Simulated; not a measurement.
# F6VHf, r2SCAN with spin-orbit coupling: a self-consistent calculation at fixed positions

Program: an electronic-structure code (development build), plane waves with its own PAW datasets. The cell is strained, with displaced atoms. It was generated, and needn't be a real material.

## Input

Lengths are in Å, energies in eV and positions fractional. Keys for the starting density, mixing and convergence are left out.

```yaml
crystal:
  lattice:
    - [0.005374, 4.099668, 4.099442]
    - [4.122022, -0.009302, 4.114119]
    - [4.098878, 4.091201, 0.013842]
  atoms:
    - { symbol: F, position: [0.248244, 0.240397, 0.754487] }
    - { symbol: F, position: [0.752292, 0.761122, 0.247104] }
    - { symbol: F, position: [0.755455, 0.247397, 0.240107] }
    - { symbol: F, position: [0.253059, 0.754207, 0.740391] }
    - { symbol: F, position: [0.248611, 0.746817, 0.246172] }
    - { symbol: F, position: [0.750546, 0.251105, 0.76134] }
    - { symbol: V, position: [0.489173, 0.494226, 0.51453] }
    - { symbol: Hf, position: [0.008737, 0.999122, 0.996552] }
kpoints:
  mp_grid: { grid: [4, 4, 4], shift: [0.0, 0.5, 0.5] }
magnetization:
  noncollinear: true
  spin_orbit: true
scf:
  occupations: { method: fermi_dirac }
hamiltonian:
  pseudopotentials: { kind: paw_fr }
  xc: r2scan
basis:
  ecutwfc: 500
```

## Result

- Free energy: -23491.3015 eV per cell, -2936.4127 eV per atom (its zero depends on the PAW datasets)
- Energy extrapolated to zero smearing: -23491.1211 eV per cell
- Valence electrons: 81
- k-points at the start of the run: 32
- Spin: spinor wavefunctions, with every site's spin moment under 0.01 μB

Electrons near each atom are the smooth valence density's integral over a sphere (radii in Å: F 0.96, V 1.40, Hf 1.40). The spheres may overlap, only waves up to 11 Å⁻¹ are summed, and the values aren't ionic charges.

| Atom | Electrons |
|---|---|
| F 1 | 6.80 |
| F 2 | 6.76 |
| F 3 | 6.77 |
| F 4 | 6.78 |
| F 5 | 6.78 |
| F 6 | 6.78 |
| V 7 | 12.11 |
| Hf 8 | 24.35 |

Long-wave Fourier components of the smooth valence density, as its integral over the cell times exp(-iG·r), in electrons:

| h k l | d, Å | Re | Im |
|---|---|---|---|
| 0 1 0 | 4.755 | 11.8 | -0.25 |
| 1 1 1 | 4.741 | 12.6 | -0.71 |
| 1 0 0 | 4.733 | 11.2 | -1.82 |
| 0 0 1 | 4.720 | 11.8 | 1.35 |
| 0 1 1 | 4.108 | 42.4 | -1.04 |
| 1 0 1 | 4.100 | 42.4 | -0.28 |
| 1 1 0 | 4.100 | 42.3 | -0.17 |
| 1 2 1 | 2.912 | 14.3 | -0.15 |
| 1 -1 0 | 2.908 | 14.2 | -0.45 |
| 0 1 -1 | 2.899 | 14.2 | -0.27 |
| 2 1 1 | 2.899 | 14.2 | -0.43 |
| 1 1 2 | 2.896 | 14.3 | -1.50 |
| 1 0 -1 | 2.892 | 14.1 | 1.21 |
| 0 2 1 | 2.484 | 7.80 | 0.59 |

A later search on this cell and these settings reached a state 328 meV per atom lower, so the state above isn't the ground state.
